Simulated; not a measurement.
# Rb2Na2Ag2, r2SCAN: a self-consistent calculation at fixed positions

Program: an electronic-structure code (development build), plane waves with its own PAW datasets. The cell is a known structure type with other elements put in, then strained and with its atoms displaced. It was generated, and needn't be a real material.

## Input

Lengths are in Å, energies in eV and positions fractional. Keys for the starting density, mixing and convergence are left out.

```yaml
crystal:
  lattice:
    - [4.827339, 0.111239, 0.183524]
    - [0.111239, 4.468261, -0.012081]
    - [0.295413, -0.019447, 7.438698]
  atoms:
    - { symbol: Rb, position: [0.003485, 0.505868, 0.661106] }
    - { symbol: Rb, position: [0.488938, 0.011703, 0.347907] }
    - { symbol: Na, position: [0.007144, 0.98604, 0.006424] }
    - { symbol: Na, position: [0.497649, 0.494193, 0.999106] }
    - { symbol: Ag, position: [0.012084, 0.508201, 0.210673] }
    - { symbol: Ag, position: [0.490622, 0.994264, 0.801871] }
kpoints:
  mp_grid: { grid: [4, 4, 3], shift: [0.0, 0.0, 0.0] }
magnetization:
  spin_polarized: false
scf:
  occupations: { method: fermi_dirac }
  lower_state_search: "off"
hamiltonian:
  pseudopotentials: { kind: paw }
  xc: r2scan
basis:
  ecutwfc: 500
```

## Result

- Free energy: -24739.1840 eV per cell, -4123.1973 eV per atom (its zero depends on the PAW datasets)
- Energy extrapolated to zero smearing: -24739.1349 eV per cell
- Valence electrons: 74
- k-points at the start of the run: 26
- Spin: not polarised

Electrons near each atom are the smooth valence density's integral over a sphere (radii in Å: Rb 1.40, Na 1.40, Ag 1.40). The spheres may overlap, only waves up to 11 Å⁻¹ are summed, and the values aren't ionic charges.

| Atom | Electrons |
|---|---|
| Rb 1 | 7.51 |
| Rb 2 | 7.51 |
| Na 3 | 8.50 |
| Na 4 | 8.50 |
| Ag 5 | 18.13 |
| Ag 6 | 18.14 |

Long-wave Fourier components of the smooth valence density, as its integral over the cell times exp(-iG·r), in electrons:

| h k l | d, Å | Re | Im |
|---|---|---|---|
| 0 0 1 | 7.422 | 18.3 | -0.45 |
| 1 0 0 | 4.812 | -0.01 | -3.21 |
| 0 1 0 | 4.464 | -0.02 | 1.54 |
| 1 0 1 | 4.189 | -1.41 | -20.8 |
| 1 0 -1 | 3.901 | -0.40 | 19.0 |
| 0 1 -1 | 3.839 | 1.06 | -18.1 |
| 0 1 1 | 3.812 | 0.62 | 19.7 |
| 0 0 2 | 3.711 | -13.9 | 1.64 |
| 1 1 0 | 3.354 | -22.7 | 1.39 |
| 1 -1 0 | 3.197 | -21.9 | -1.73 |
| 1 1 1 | 3.114 | 13.5 | 0.37 |
| 1 0 2 | 3.056 | -1.39 | -21.1 |
| 1 1 -1 | 3.003 | 8.24 | 0.61 |
| 1 -1 1 | 2.999 | 10.7 | -0.77 |

This state isn't known to be the ground state.
